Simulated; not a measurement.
# Ni2LaSi2, a composed functional: a self-consistent calculation at fixed positions

Program: an electronic-structure code (development build), plane waves with its own PAW datasets. The cell is a slab in vacuum. It was generated, and needn't be a real material.

## Input

Lengths are in Å, energies in eV and positions fractional. Keys for the starting density, mixing and convergence are left out.

```yaml
crystal:
  lattice:
    - [7.826311, 0.0, 0.0]
    - [-0.859751, -4.106119, 0.0]
    - [0.0, 0.0, 13.35796]
  atoms:
    - { symbol: Ni, position: [0.190809, 0.054601, 0.162314], spin: 2.0 }
    - { symbol: Ni, position: [0.404096, 0.708566, 0.050916], spin: 2.0 }
    - { symbol: La, position: [0.782865, 0.880897, 0.096468] }
    - { symbol: Si, position: [0.082045, 0.57065, 0.069582] }
    - { symbol: Si, position: [0.44272, 0.240035, 0.132537] }
kpoints:
  mp_grid: { grid: [3, 5, 1], shift: [0.0, 0.5, 0.0] }
magnetization:
  spin_polarized: true
scf:
  occupations: { method: gaussian, width: 0.0475 }
hamiltonian:
  pseudopotentials: { kind: paw }
  xc: { exchange: r2scan, correlation: pbesol }
basis:
  ecutwfc: 500
```

## Result

- Free energy: -19252.7648 eV per cell, -3850.5530 eV per atom (its zero depends on the PAW datasets)
- Energy extrapolated to zero smearing: -19252.7625 eV per cell
- Valence electrons: 55
- k-points at the start of the run: 8
- Spin: collinear
- Total spin moment of the cell: about 0.8 μB

Electrons near each atom are the smooth valence density's integral over a sphere (radii in Å: Ni 1.38, La 1.40, Si 1.40). The spheres may overlap, only waves up to 11 Å⁻¹ are summed, and the values aren't ionic charges. The spin moments are the program's own, from other spheres that don't overlap.

| Atom | Electrons | Spin moment, μB |
|---|---|---|
| Ni 1 | 17.62 | 0.15 |
| Ni 2 | 17.48 | 0.20 |
| La 3 | 8.12 | 0.07 |
| Si 4 | 3.12 | 0.06 |
| Si 5 | 3.57 | 0.01 |

Long-wave Fourier components of the smooth valence density, as its integral over the cell times exp(-iG·r), in electrons:

| h k l | d, Å | Re | Im |
|---|---|---|---|
| 0 0 1 | 13.358 | 40.5 | -30.9 |
| 1 0 0 | 7.660 | -6.29 | -19.9 |
| 0 0 2 | 6.679 | 10.7 | -38.8 |
| 1 0 1 | 6.645 | -21.2 | -13.5 |
| 1 0 -1 | 6.645 | 5.15 | -11.9 |
| 1 0 2 | 5.034 | -25.2 | 3.24 |
| 1 0 -2 | 5.034 | 2.94 | -0.71 |
| 0 0 3 | 4.453 | -9.58 | -24.3 |
| 0 1 0 | 4.106 | 12.9 | 12.5 |
| 1 -1 0 | 3.974 | 8.00 | 4.27 |
| 0 1 1 | 3.925 | 7.08 | 1.27 |
| 0 1 -1 | 3.925 | 4.21 | 26.4 |
| 1 0 3 | 3.850 | -15.0 | 16.1 |
| 1 0 -3 | 3.850 | -7.23 | -0.02 |

This state isn't known to be the ground state.
